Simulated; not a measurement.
# F6CsBr, PBEsol: a self-consistent calculation at fixed positions

Program: an electronic-structure code (development build), plane waves with its own PAW datasets. The cell matches entry 1541189 of the Crystallography Open Database, at 1.044 times its volume per atom.

## Input

Lengths are in Å, energies in eV and positions fractional. Keys for the starting density, mixing and convergence are left out.

```yaml
crystal:
  lattice:
    - [5.30348, 0.0, 0.0]
    - [-0.600459, 5.269378, 0.0]
    - [-0.600459, -0.672772, 5.226256]
  atoms:
    - { symbol: F, position: [0.0778, 0.8089, 0.7042] }
    - { symbol: F, position: [0.7042, 0.0778, 0.8089] }
    - { symbol: F, position: [0.8089, 0.7042, 0.0778] }
    - { symbol: F, position: [0.9222, 0.1911, 0.2958] }
    - { symbol: F, position: [0.2958, 0.9222, 0.1911] }
    - { symbol: F, position: [0.1911, 0.2958, 0.9222] }
    - { symbol: Cs, position: [0.5, 0.5, 0.5] }
    - { symbol: Br, position: [0.0, 0.0, 0.0] }
kpoints:
  mp_grid: { grid: [4, 4, 4], shift: [0.5, 0.5, 0.5] }
magnetization:
  spin_polarized: false
scf:
  occupations: { method: fermi_dirac }
  lower_state_search: "off"
hamiltonian:
  pseudopotentials: { kind: paw }
  xc: pbesol
basis:
  ecutwfc: 420
```

## Result

- Free energy: -13120.8422 eV per cell, -1640.1053 eV per atom (its zero depends on the PAW datasets)
- Energy extrapolated to zero smearing: -13120.8422 eV per cell
- Valence electrons: 58
- k-points at the start of the run: 12
- Spin: not polarised

Electrons near each atom are the smooth valence density's integral over a sphere (radii in Å: F 0.96, Cs 1.40, Br 1.40). The spheres may overlap, only waves up to 11 Å⁻¹ are summed, and the values aren't ionic charges.

| Atom | Electrons |
|---|---|
| F 1 | 6.65 |
| F 2 | 6.65 |
| F 3 | 6.65 |
| F 4 | 6.65 |
| F 5 | 6.65 |
| F 6 | 6.65 |
| Cs 7 | 6.69 |
| Br 8 | 7.20 |

Long-wave Fourier components of the smooth valence density, as its integral over the cell times exp(-iG·r), in electrons:

| h k l | d, Å | Re | Im |
|---|---|---|---|
| 0 0 1 | 5.226 | 11.1 | 0.00 |
| 0 1 0 | 5.226 | 11.1 | 0.00 |
| 1 0 0 | 5.226 | 11.1 | 0.00 |
| 0 1 -1 | 3.957 | 7.82 | 0.00 |
| 1 0 -1 | 3.957 | 7.82 | 0.00 |
| 1 -1 0 | 3.957 | 7.82 | 0.00 |
| 0 1 1 | 3.480 | 6.41 | 0.00 |
| 1 0 1 | 3.480 | 6.41 | 0.00 |
| 1 1 0 | 3.480 | 6.41 | 0.00 |
| 1 -1 1 | 3.155 | 4.52 | 0.00 |
| 1 1 -1 | 3.155 | 4.52 | 0.00 |
| 1 -1 -1 | 3.155 | 4.52 | 0.00 |
| 1 1 1 | 2.693 | -26.1 | 0.00 |
| 0 0 2 | 2.613 | -6.27 | 0.00 |

This state isn't known to be the ground state.
